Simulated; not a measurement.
# TlNd3, r2SCAN: a self-consistent calculation at fixed positions

Program: an electronic-structure code (development build), plane waves with its own PAW datasets. The cell matches entry 1538088 of the Crystallography Open Database, at 1.008 times its volume per atom.

## Input

Lengths are in Å, energies in eV and positions fractional. Keys for the starting density, mixing and convergence are left out.

```yaml
crystal:
  lattice:
    - [4.94692481, 0.0, 0.0]
    - [0.0, 4.94692481, 0.0]
    - [0.0, 0.0, 4.94692481]
  atoms:
    - { symbol: Tl, position: [0.0, 0.0, 0.0] }
    - { symbol: Nd, position: [0.0, 0.5, 0.5] }
    - { symbol: Nd, position: [0.5, 0.0, 0.5] }
    - { symbol: Nd, position: [0.5, 0.5, 0.0] }
kpoints:
  mp_grid: { grid: [4, 4, 4], shift: [0.5, 0.5, 0.5] }
magnetization:
  spin_polarized: false
scf:
  occupations: { method: fermi_dirac }
  lower_state_search: standard
hamiltonian:
  pseudopotentials: { kind: paw }
  xc: r2scan
basis:
  ecutwfc: 500
```

## Result

- Free energy: -33487.1609 eV per cell, -8371.7902 eV per atom (its zero depends on the PAW datasets)
- Energy extrapolated to zero smearing: -33486.7659 eV per cell
- Valence electrons: 55
- k-points at the start of the run: 32 (the crystal's symmetry wasn't imposed)
- Spin: not polarised

Electrons near each atom are the smooth valence density's integral over a sphere (radii in Å: Tl 1.40, Nd 1.40). The spheres may overlap, only waves up to 11 Å⁻¹ are summed, and the values aren't ionic charges.

| Atom | Electrons |
|---|---|
| Tl 1 | 11.41 |
| Nd 2 | 11.58 |
| Nd 3 | 11.58 |
| Nd 4 | 11.58 |

Long-wave Fourier components of the smooth valence density, as its integral over the cell times exp(-iG·r), in electrons:

| h k l | d, Å | Re | Im |
|---|---|---|---|
| 0 0 1 | 4.947 | -0.05 | 0.00 |
| 0 1 0 | 4.947 | -0.05 | 0.00 |
| 1 0 0 | 4.947 | -0.05 | 0.00 |
| 0 1 1 | 3.498 | 0.43 | 0.00 |
| 0 1 -1 | 3.498 | 0.43 | 0.00 |
| 1 0 1 | 3.498 | 0.43 | 0.00 |
| 1 0 -1 | 3.498 | 0.43 | 0.00 |
| 1 1 0 | 3.498 | 0.43 | 0.00 |
| 1 -1 0 | 3.498 | 0.43 | 0.00 |
| 1 1 1 | 2.856 | 24.8 | 0.00 |
| 1 1 -1 | 2.856 | 24.8 | 0.00 |
| 1 -1 1 | 2.856 | 24.8 | 0.00 |
| 1 -1 -1 | 2.856 | 24.8 | 0.00 |
| 0 0 2 | 2.474 | 20.2 | 0.00 |

This state isn't known to be the ground state.
